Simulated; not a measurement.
# NaC6O6, a composed functional: a self-consistent calculation at fixed positions

Program: an electronic-structure code (development build), plane waves with its own PAW datasets. The system is an isolated atom, molecule or cluster in a periodic box.

## Input

Lengths are in Å, energies in eV and positions fractional. Keys for the starting density, mixing and convergence are left out.

```yaml
crystal:
  lattice:
    - [18.263283, 0.0, 0.0]
    - [0.0, 18.263283, 0.0]
    - [0.0, 0.0, 18.263283]
  atoms:
    - { symbol: Na, position: [0.5, 0.5, 0.5] }
    - { symbol: C, position: [0.623845775, 0.5, 0.5] }
    - { symbol: O, position: [0.686813643, 0.5, 0.5] }
    - { symbol: C, position: [0.5, 0.623845775, 0.5] }
    - { symbol: O, position: [0.5, 0.686813643, 0.5] }
    - { symbol: C, position: [0.376154225, 0.5, 0.5] }
    - { symbol: O, position: [0.313186357, 0.5, 0.5] }
    - { symbol: C, position: [0.5, 0.376154225, 0.5] }
    - { symbol: O, position: [0.5, 0.313186357, 0.5] }
    - { symbol: C, position: [0.5, 0.5, 0.623845775] }
    - { symbol: O, position: [0.5, 0.5, 0.686813643] }
    - { symbol: C, position: [0.5, 0.5, 0.376154225] }
    - { symbol: O, position: [0.5, 0.5, 0.313186357] }
kpoints:
  mp_grid: { grid: [1, 1, 1], shift: [0.0, 0.0, 0.0] }
magnetization:
  spin_polarized: true
scf:
  occupations: { method: cold, width: 0.0611 }
hamiltonian:
  pseudopotentials: { kind: paw }
  xc:
    exchange: { pbe: { weight: 1.0, kappa: 1.214, mu: 0.2077 } }
    correlation: pbesol
basis:
  ecutwfc: 420
```

## Result

- Free energy: -6404.5100 eV per cell, -492.6546 eV per atom (its zero depends on the PAW datasets)
- Energy extrapolated to zero smearing: -6404.4998 eV per cell
- Valence electrons: 69
- k-points at the start of the run: 1
- Spin: collinear
- Total spin moment of the cell: about -1.0 μB

Electrons near each atom are the smooth valence density's integral over a sphere (radii in Å: Na 1.40, C 1.06, O 0.95). The spheres may overlap, only waves up to 11 Å⁻¹ are summed, and the values aren't ionic charges. The spin moments are the program's own, from other spheres that don't overlap.

| Atom | Electrons | Spin moment, μB |
|---|---|---|
| Na 1 | 8.87 | 0.00 |
| C 2 | 4.70 | -0.02 |
| O 3 | 5.96 | -0.02 |
| C 4 | 4.70 | -0.02 |
| O 5 | 5.96 | -0.02 |
| C 6 | 4.70 | -0.02 |
| O 7 | 5.96 | -0.02 |
| C 8 | 4.70 | -0.02 |
| O 9 | 5.96 | -0.02 |
| C 10 | 4.70 | -0.02 |
| O 11 | 5.96 | -0.02 |
| C 12 | 4.70 | -0.02 |
| O 13 | 5.96 | -0.02 |

Long-wave Fourier components of the smooth valence density, as its integral over the cell times exp(-iG·r), in electrons:

| h k l | d, Å | Re | Im |
|---|---|---|---|
| 0 0 1 | 18.263 | -58.5 | 0.00 |
| 0 1 0 | 18.263 | -58.5 | 0.00 |
| 1 0 0 | 18.263 | -58.5 | 0.00 |
| 0 1 1 | 12.914 | 48.3 | 0.00 |
| 0 1 -1 | 12.914 | 48.3 | 0.00 |
| 1 0 1 | 12.914 | 48.3 | 0.00 |
| 1 0 -1 | 12.914 | 48.3 | 0.00 |
| 1 1 0 | 12.914 | 48.3 | 0.00 |
| 1 -1 0 | 12.914 | 48.3 | 0.00 |
| 1 1 1 | 10.544 | -38.3 | 0.00 |
| 1 1 -1 | 10.544 | -38.3 | 0.00 |
| 1 -1 1 | 10.544 | -38.3 | 0.00 |
| 1 -1 -1 | 10.544 | -38.3 | 0.00 |
| 0 0 2 | 9.132 | 38.7 | 0.00 |

This state isn't known to be the ground state.
